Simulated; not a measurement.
# CoC2N2S2, r2SCAN: a self-consistent calculation at fixed positions

Program: an electronic-structure code (development build), plane waves with its own PAW datasets. The cell is a known structure type with other elements put in, at an estimated volume. It was generated, and needn't be a real material.

## Input

Lengths are in Å, energies in eV and positions fractional. Keys for the starting density, mixing and convergence are left out.

```yaml
crystal:
  lattice:
    - [0.0, 3.755545, 0.0]
    - [5.334239, -1.877772, 0.0]
    - [1.606143, 0.0, -5.978332]
  atoms:
    - { symbol: Co, position: [0.0, 0.0, 0.0] }
    - { symbol: C, position: [0.75861, 0.51722, 0.778] }
    - { symbol: C, position: [0.24139, 0.48278, 0.222] }
    - { symbol: "N", position: [0.85963, 0.71926, 0.82342] }
    - { symbol: "N", position: [0.14037, 0.28074, 0.17658] }
    - { symbol: S, position: [0.6103, 0.2206, 0.7332] }
    - { symbol: S, position: [0.3897, 0.7794, 0.2668] }
kpoints:
  mp_grid: { grid: [5, 4, 3], shift: [0.5, 0.5, 0.0] }
magnetization:
  spin_polarized: false
scf:
  occupations: { method: fermi_dirac }
  lower_state_search: "off"
hamiltonian:
  pseudopotentials: { kind: paw }
  xc: r2scan
total_charge: 1
basis:
  ecutwfc: 500
```

## Result

- Free energy: -8217.7549 eV per cell, -1173.9650 eV per atom (its zero depends on the PAW datasets)
- Energy extrapolated to zero smearing: -8217.7530 eV per cell
- Valence electrons: 46
- k-points at the start of the run: 30
- Spin: not polarised

Electrons near each atom are the smooth valence density's integral over a sphere (radii in Å: Co 1.39, C 1.06, N 1.02, S 1.32). The spheres may overlap, only waves up to 11 Å⁻¹ are summed, and the values aren't ionic charges.

| Atom | Electrons |
|---|---|
| Co 1 | 16.19 |
| C 2 | 4.69 |
| C 3 | 4.69 |
| N 4 | 5.22 |
| N 5 | 5.22 |
| S 6 | 5.42 |
| S 7 | 5.42 |

Long-wave Fourier components of the smooth valence density, as its integral over the cell times exp(-iG·r), in electrons:

| h k l | d, Å | Re | Im |
|---|---|---|---|
| 0 0 1 | 5.978 | 19.6 | 0.00 |
| 0 1 0 | 5.152 | 8.62 | 0.00 |
| 0 1 1 | 4.526 | 12.4 | 0.00 |
| 1 0 0 | 3.529 | 13.5 | 0.00 |
| 1 -1 0 | 3.529 | 13.5 | 0.00 |
| 0 1 -1 | 3.481 | 12.5 | 0.00 |
| 1 0 1 | 3.164 | 2.40 | 0.00 |
| 1 -1 -1 | 3.164 | 2.40 | 0.00 |
| 0 0 2 | 2.989 | -0.39 | 0.00 |
| 0 1 2 | 2.937 | 10.0 | 0.00 |
| 1 0 -1 | 2.927 | 26.2 | 0.00 |
| 1 -1 1 | 2.927 | 26.2 | 0.00 |
| 0 2 1 | 2.626 | 14.6 | 0.00 |
| 0 2 0 | 2.576 | 5.97 | 0.00 |

This state isn't known to be the ground state.
